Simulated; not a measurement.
# Ge4Rh4, r2SCAN: a self-consistent calculation at fixed positions

Program: an electronic-structure code (development build), plane waves with its own PAW datasets. The cell is a crystal's, with a point defect. It was generated, and needn't be a real material.

## Input

Lengths are in Å, energies in eV and positions fractional. Keys for the starting density, mixing and convergence are left out.

```yaml
crystal:
  lattice:
    - [6.37469, -0.043795, 0.342786]
    - [-0.038524, 6.028064, 0.043332]
    - [0.171922, 0.024707, 3.198462]
  atoms:
    - { symbol: Ge, position: [0.224146, 0.990624, 0.238503] }
    - { symbol: Rh, position: [0.793833, 0.02167, 0.709006] }
    - { symbol: Rh, position: [0.732989, 0.467099, 0.703663] }
    - { symbol: Rh, position: [0.311807, 0.506375, 0.229652] }
    - { symbol: Ge, position: [0.57324, 0.211169, 0.282306] }
    - { symbol: Rh, position: [0.449836, 0.781248, 0.721539] }
    - { symbol: Ge, position: [0.086987, 0.28077, 0.770827] }
    - { symbol: Ge, position: [0.933473, 0.70732, 0.197781] }
kpoints:
  mp_grid: { grid: [3, 3, 6], shift: [0.0, 0.5, 0.0] }
magnetization:
  spin_polarized: false
scf:
  occupations: { method: gaussian, width: 0.1947 }
  lower_state_search: "off"
hamiltonian:
  pseudopotentials: { kind: paw }
  xc: r2scan
basis:
  ecutwfc: 500
```

## Result

- Free energy: -42872.2996 eV per cell, -5359.0375 eV per atom (its zero depends on the PAW datasets)
- Energy extrapolated to zero smearing: -42872.2356 eV per cell
- Valence electrons: 124
- k-points at the start of the run: 28
- Spin: not polarised

Electrons near each atom are the smooth valence density's integral over a sphere (radii in Å: Ge 1.40, Rh 1.40). The spheres may overlap, only waves up to 11 Å⁻¹ are summed, and the values aren't ionic charges.

| Atom | Electrons |
|---|---|
| Ge 1 | 13.26 |
| Rh 2 | 16.54 |
| Rh 3 | 16.60 |
| Rh 4 | 16.54 |
| Ge 5 | 13.45 |
| Rh 6 | 16.50 |
| Ge 7 | 13.24 |
| Ge 8 | 13.11 |

Long-wave Fourier components of the smooth valence density, as its integral over the cell times exp(-iG·r), in electrons:

| h k l | d, Å | Re | Im |
|---|---|---|---|
| 1 0 0 | 6.347 | -4.64 | 2.68 |
| 0 1 0 | 6.027 | -2.13 | -1.41 |
| 1 -1 0 | 4.402 | -2.09 | 3.80 |
| 1 1 0 | 4.339 | 6.81 | -1.18 |
| 0 0 1 | 3.184 | -3.48 | 2.36 |
| 2 0 0 | 3.173 | -11.7 | 5.45 |
| 0 2 0 | 3.014 | 4.88 | 0.06 |
| 1 0 1 | 2.977 | -16.6 | -4.84 |
| 0 1 1 | 2.834 | 1.06 | 4.19 |
| 2 -1 0 | 2.825 | 27.7 | -10.4 |
| 0 1 -1 | 2.797 | -5.29 | 1.50 |
| 2 1 0 | 2.791 | -27.4 | 3.15 |
| 1 -2 0 | 2.738 | -4.91 | 2.41 |
| 1 0 -1 | 2.731 | 27.6 | -9.21 |

This state isn't known to be the ground state.
